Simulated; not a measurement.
# TeNi3O6, LDA +U: a self-consistent calculation at fixed positions

Program: an electronic-structure code (development build), plane waves with its own PAW datasets. The cell matches entry 2211031 of the Crystallography Open Database, at 1.039 times its volume per atom.

## Input

Lengths are in Å, energies in eV and positions fractional. Keys for the starting density, mixing and convergence are left out.

```yaml
crystal:
  lattice:
    - [2.58738495, 1.49382268, 4.64834871]
    - [-2.58738495, 1.49382268, 4.64834871]
    - [0.0, -2.98765548, 4.64834871]
  atoms:
    - { symbol: Te, position: [0.70847, 0.70857, 0.70847], spin: 0.0 }
    - { symbol: Ni, position: [0.50655, 0.50665, 0.50655], spin: 2.0 }
    - { symbol: Ni, position: [0.2144, 0.2144, 0.2144], spin: 2.0 }
    - { symbol: Ni, position: [0.01272, 0.01262, 0.01272], spin: -2.0 }
    - { symbol: O, position: [0.9143, 0.3246, 0.6146], spin: 0.0 }
    - { symbol: O, position: [0.6146, 0.9143, 0.3246], spin: 0.0 }
    - { symbol: O, position: [0.3246, 0.6146, 0.9143], spin: 0.0 }
    - { symbol: O, position: [0.4383, 0.087, 0.8106], spin: 0.0 }
    - { symbol: O, position: [0.8106, 0.4383, 0.087], spin: 0.0 }
    - { symbol: O, position: [0.087, 0.8106, 0.4383], spin: 0.0 }
kpoints:
  mp_grid: { grid: [4, 4, 4], shift: [0.0, 0.0, 0.0] }
magnetization:
  spin_polarized: true
scf:
  occupations: { method: tetrahedron }
hamiltonian:
  pseudopotentials: { kind: paw }
  xc: lda
  hubbard:
    projectors: all-electron-ortho-atomic
    sites: [{ species: Ni, l: d, u: 5.99, j: 0.82 }]
basis:
  ecutwfc: 420
```

## Result

- Free energy: -27468.4801 eV per cell, -2746.8480 eV per atom (its zero depends on the PAW datasets)
- Valence electrons: 106
- k-points at the start of the run: 36
- Spin: collinear
- Total spin moment of the cell: about 2.0 μB

Electrons near each atom are the smooth valence density's integral over a sphere (radii in Å: Te 1.40, Ni 1.38, O 0.95). The spheres may overlap, only waves up to 11 Å⁻¹ are summed, and the values aren't ionic charges. The spin moments are the program's own, from other spheres that don't overlap.

| Atom | Electrons | Spin moment, μB |
|---|---|---|
| Te 1 | 15.08 | 0.01 |
| Ni 2 | 17.50 | 1.66 |
| Ni 3 | 17.38 | 1.68 |
| Ni 4 | 17.65 | -1.64 |
| O 5 | 5.70 | 0.05 |
| O 6 | 5.70 | 0.05 |
| O 7 | 5.70 | 0.05 |
| O 8 | 5.70 | 0.02 |
| O 9 | 5.70 | 0.02 |
| O 10 | 5.70 | 0.02 |

Long-wave Fourier components of the smooth valence density, as its integral over the cell times exp(-iG·r), in electrons:

| h k l | d, Å | Re | Im |
|---|---|---|---|
| 1 1 1 | 4.648 | 0.03 | 0.95 |
| 0 1 0 | 4.267 | 0.14 | -2.65 |
| 1 0 0 | 4.267 | 0.13 | -2.67 |
| 0 0 1 | 4.267 | 0.13 | -2.67 |
| 0 1 1 | 3.770 | 5.78 | -18.6 |
| 1 0 1 | 3.770 | 5.79 | -18.6 |
| 1 1 0 | 3.770 | 5.78 | -18.6 |
| 1 1 2 | 2.752 | 34.8 | 9.56 |
| 1 2 1 | 2.752 | 34.8 | 9.56 |
| 2 1 1 | 2.752 | 34.8 | 9.56 |
| 1 -1 0 | 2.587 | 34.0 | -0.26 |
| 0 1 -1 | 2.587 | 34.0 | -0.27 |
| 1 0 -1 | 2.587 | 34.0 | 0.27 |
| 1 2 2 | 2.368 | 3.78 | -5.29 |

This state isn't known to be the ground state.
